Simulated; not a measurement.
# W2O4, PBE: a self-consistent calculation at fixed positions

Program: an electronic-structure code (development build), plane waves with its own PAW datasets. The cell is a known structure type with other elements put in, at an estimated volume. It was generated, and needn't be a real material.

## Input

Lengths are in Å, energies in eV and positions fractional. Keys for the starting density, mixing and convergence are left out.

```yaml
crystal:
  lattice:
    - [4.3303946, 0.0, 0.0]
    - [0.0, 4.3303946, 0.0]
    - [0.0, 0.0, 2.81697308]
  atoms:
    - { symbol: W, position: [0.0, 0.0, 0.0], spin: 1, spin_axis: [-0.03222, 0.99614, 0.08163] }
    - { symbol: W, position: [0.5, 0.5, 0.5], spin: 1, spin_axis: [-0.11565, -0.11583, -0.98651] }
    - { symbol: O, position: [0.307, 0.307, 0.0] }
    - { symbol: O, position: [0.193, 0.807, 0.5] }
    - { symbol: O, position: [0.693, 0.693, 0.0] }
    - { symbol: O, position: [0.807, 0.193, 0.5] }
kpoints:
  mp_grid: { grid: [4, 4, 6], shift: [0.5, 0.5, 0.5] }
magnetization:
  noncollinear: true
  spin_orbit: false
scf:
  occupations: { method: fermi_dirac }
hamiltonian:
  pseudopotentials: { kind: paw }
  xc: pbe
basis:
  ecutwfc: 420
```

## Result

- Free energy: -23033.8151 eV per cell, -3838.9692 eV per atom (its zero depends on the PAW datasets)
- Energy extrapolated to zero smearing: -23033.7636 eV per cell
- Valence electrons: 52
- k-points at the start of the run: 9
- Spin: spinor wavefunctions, with every site's spin moment under 0.01 μB

Electrons near each atom are the smooth valence density's integral over a sphere (radii in Å: W 1.40, O 0.95). The spheres may overlap, only waves up to 11 Å⁻¹ are summed, and the values aren't ionic charges.

| Atom | Electrons |
|---|---|
| W 1 | 14.73 |
| W 2 | 14.73 |
| O 3 | 6.14 |
| O 4 | 6.14 |
| O 5 | 6.14 |
| O 6 | 6.14 |

Long-wave Fourier components of the smooth valence density, as its integral over the cell times exp(-iG·r), in electrons:

| h k l | d, Å | Re | Im |
|---|---|---|---|
| 1 1 0 | 3.062 | 17.2 | 0.00 |
| 1 -1 0 | 3.062 | 17.2 | 0.00 |
| 0 1 1 | 2.361 | 5.62 | 0.00 |
| 0 1 -1 | 2.361 | 5.62 | 0.00 |
| 1 0 1 | 2.361 | 5.62 | 0.00 |
| 1 0 -1 | 2.361 | 5.62 | 0.00 |
| 0 2 0 | 2.165 | -0.95 | 0.00 |
| 2 0 0 | 2.165 | -0.95 | 0.00 |
| 1 1 1 | 2.073 | -11.3 | 0.00 |
| 1 1 -1 | 2.073 | -11.3 | 0.00 |
| 1 -1 1 | 2.073 | 11.3 | 0.00 |
| 1 -1 -1 | 2.073 | 11.3 | 0.00 |
| 1 2 0 | 1.937 | 7.35 | 0.00 |
| 1 -2 0 | 1.937 | -7.35 | 0.00 |

This state isn't known to be the ground state.
